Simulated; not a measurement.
# P2K4Be, HSE06: a self-consistent calculation at fixed positions

Program: an electronic-structure code (development build), plane waves with its own PAW datasets. The cell is a crystal's, with a point defect. It was generated, and needn't be a real material.

## Input

Lengths are in Å, energies in eV and positions fractional. Keys for the starting density, mixing and convergence are left out.

```yaml
crystal:
  lattice:
    - [5.716514, 0.005729, 0.026491]
    - [-2.853295, 4.934395, 0.026836]
    - [0.036407, -3.222118, 8.528455]
  atoms:
    - { symbol: P, position: [0.100209, 0.18829, 0.254078] }
    - { symbol: K, position: [0.914222, 0.856123, 0.774366] }
    - { symbol: K, position: [0.38539, 0.770147, 0.124985] }
    - { symbol: P, position: [0.644289, 0.275087, 0.883468] }
    - { symbol: K, position: [0.201728, 0.4128, 0.609464] }
    - { symbol: K, position: [0.785365, 0.542711, 0.35941] }
    - { symbol: Be, position: [0.02112, 0.988442, 0.03613] }
kpoints:
  mp_grid: { grid: [2, 3, 1], shift: [0, 0, 0] }
magnetization:
  spin_polarized: false
scf:
  occupations: { method: fermi_dirac }
hamiltonian:
  pseudopotentials: { kind: paw }
  xc: hse06
basis:
  ecutwfc: 420
```

## Result

The hybrid ran on the mesh above. Its free energy and density were then corrected to a 4×4×2 mesh, by adding the change that a PBE run showed between the two meshes.

- Free energy: -7757.5336 eV per cell, -1108.2191 eV per atom (its zero depends on the PAW datasets)
- Valence electrons: 48
- k-points at the start of the run: 4
- Spin: not polarised

Electrons near each atom are the smooth valence density's integral over a sphere (radii in Å: P 1.39, K 1.40, Be 1.31). The spheres may overlap, only waves up to 11 Å⁻¹ are summed, and the values aren't ionic charges.

| Atom | Electrons |
|---|---|
| P 1 | 4.53 |
| K 2 | 7.91 |
| K 3 | 7.83 |
| P 4 | 4.02 |
| K 5 | 7.83 |
| K 6 | 7.82 |
| Be 7 | 1.81 |

Long-wave Fourier components of the smooth valence density, as its integral over the cell times exp(-iG·r), in electrons:

| h k l | d, Å | Re | Im |
|---|---|---|---|
| 0 0 1 | 8.554 | 0.70 | -0.85 |
| 1 0 0 | 4.876 | 6.03 | -0.37 |
| 1 -1 0 | 4.854 | 4.91 | 0.99 |
| 0 1 -1 | 4.833 | 8.21 | 1.89 |
| 0 1 0 | 4.633 | -5.27 | 3.34 |
| 1 -1 1 | 4.612 | -5.02 | 5.38 |
| 1 0 -1 | 4.594 | -4.32 | -4.55 |
| 0 0 2 | 4.277 | -8.40 | -1.65 |
| 1 0 1 | 3.951 | -6.25 | 4.64 |
| 1 -1 -1 | 3.916 | -3.85 | -5.40 |
| 0 1 -2 | 3.882 | -6.69 | -1.83 |
| 0 1 1 | 3.587 | 10.8 | 7.21 |
| 1 -1 2 | 3.560 | 10.5 | 5.58 |
| 1 0 -2 | 3.535 | 11.1 | -7.09 |

This state isn't known to be the ground state.
